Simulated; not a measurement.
# As4, r2SCAN: a self-consistent calculation at fixed positions

Program: an electronic-structure code (development build), plane waves with its own PAW datasets. The cell is a known structure type with other elements put in, then strained and with its atoms displaced. It was generated, and needn't be a real material.

## Input

Lengths are in Å, energies in eV and positions fractional. Keys for the starting density, mixing and convergence are left out.

```yaml
crystal:
  lattice:
    - [3.546143, 0.013664, 0.023939]
    - [1.751475, -5.635106, 0.009282]
    - [-0.031612, -0.002245, -4.692363]
  atoms:
    - { symbol: As, position: [0.063403, 0.818341, 0.888796] }
    - { symbol: As, position: [0.474016, 0.198584, 0.420286] }
    - { symbol: As, position: [0.900395, 0.208035, 0.079837] }
    - { symbol: As, position: [0.643135, 0.799146, 0.603729] }
kpoints:
  mp_grid: { grid: [5, 3, 4], shift: [0.0, 0.0, 0.0] }
magnetization:
  spin_polarized: false
scf:
  occupations: { method: fermi_dirac, width: 0.0136 }
  lower_state_search: "off"
hamiltonian:
  pseudopotentials: { kind: paw }
  xc: r2scan
basis:
  ecutwfc: 500
```

## Result

- Free energy: -19456.3475 eV per cell, -4864.0869 eV per atom (its zero depends on the PAW datasets)
- Energy extrapolated to zero smearing: -19456.3475 eV per cell
- Valence electrons: 60
- k-points at the start of the run: 31
- Spin: not polarised

Electrons near each atom are the smooth valence density's integral over a sphere (radii in Å: As 1.40). The spheres may overlap, only waves up to 11 Å⁻¹ are summed, and the values aren't ionic charges.

| Atom | Electrons |
|---|---|
| As 1 | 14.63 |
| As 2 | 14.24 |
| As 3 | 14.26 |
| As 4 | 14.59 |

Long-wave Fourier components of the smooth valence density, as its integral over the cell times exp(-iG·r), in electrons:

| h k l | d, Å | Re | Im |
|---|---|---|---|
| 0 1 0 | 5.642 | 16.9 | -0.66 |
| 0 0 1 | 4.692 | -0.36 | 3.57 |
| 0 1 1 | 3.609 | -22.9 | 1.11 |
| 0 1 -1 | 3.606 | 23.4 | -2.77 |
| 1 0 0 | 3.390 | 1.35 | 8.84 |
| 1 1 0 | 3.375 | 1.19 | 6.22 |
| 0 2 0 | 2.821 | -30.1 | 2.25 |
| 1 0 -1 | 2.765 | 26.7 | -5.38 |
| 1 1 -1 | 2.756 | 23.8 | -2.69 |
| 1 0 1 | 2.731 | 26.0 | 0.29 |
| 1 1 1 | 2.724 | 21.7 | -7.21 |
| 1 -1 0 | 2.590 | 0.68 | -2.01 |
| 1 2 0 | 2.570 | 0.24 | -2.12 |
| 0 2 1 | 2.419 | -11.1 | 0.78 |

This state isn't known to be the ground state.
